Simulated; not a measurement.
# HYb, PBE: a self-consistent calculation at fixed positions

Program: an electronic-structure code (development build), plane waves with its own PAW datasets. The cell is a known structure type with other elements put in, then strained and with its atoms displaced. It was generated, and needn't be a real material.

## Input

Lengths are in Å, energies in eV and positions fractional. Keys for the starting density, mixing and convergence are left out.

```yaml
crystal:
  lattice:
    - [3.135899, 0.038585, 0.001305]
    - [0.038585, 3.19749, 0.035295]
    - [0.001305, 0.035295, 3.13604]
  atoms:
    - { symbol: H, position: [0.005111, 0.989167, 0.970494] }
    - { symbol: Yb, position: [0.501711, 0.491646, 0.504249] }
kpoints:
  mp_grid: { grid: [6, 6, 6], shift: [0.5, 0.5, 0.0] }
magnetization:
  spin_polarized: false
scf:
  occupations: { method: fermi_dirac }
  lower_state_search: "off"
hamiltonian:
  pseudopotentials: { kind: paw }
  xc: pbe
basis:
  ecutwfc: 420
```

## Result

- Free energy: -13810.6370 eV per cell, -6905.3185 eV per atom (its zero depends on the PAW datasets)
- Energy extrapolated to zero smearing: -13810.6071 eV per cell
- Valence electrons: 25
- k-points at the start of the run: 108
- Spin: not polarised

Electrons near each atom are the smooth valence density's integral over a sphere (radii in Å: H 0.66, Yb 1.40). The spheres may overlap, only waves up to 11 Å⁻¹ are summed, and the values aren't ionic charges.

| Atom | Electrons |
|---|---|
| H 1 | 0.57 |
| Yb 2 | 22.16 |

Long-wave Fourier components of the smooth valence density, as its integral over the cell times exp(-iG·r), in electrons:

| h k l | d, Å | Re | Im |
|---|---|---|---|
| 0 1 0 | 3.196 | -16.3 | -0.84 |
| 0 0 1 | 3.135 | -16.1 | 0.59 |
| 1 0 0 | 3.135 | -16.1 | 0.16 |
| 1 1 0 | 2.266 | 14.0 | 0.58 |
| 0 1 1 | 2.264 | 13.9 | 0.48 |
| 1 0 1 | 2.217 | 13.7 | -0.42 |
| 1 0 -1 | 2.216 | 13.7 | 0.10 |
| 0 1 -1 | 2.214 | 13.6 | 0.98 |
| 1 -1 0 | 2.211 | 13.6 | -0.88 |
| 1 1 1 | 1.851 | -10.6 | -0.09 |
| 1 1 -1 | 1.823 | -10.4 | -0.78 |
| 1 -1 -1 | 1.820 | -10.4 | 0.30 |
| 1 -1 1 | 1.794 | -10.1 | 0.97 |
| 0 2 0 | 1.598 | 9.10 | 0.97 |

This state isn't known to be the ground state.
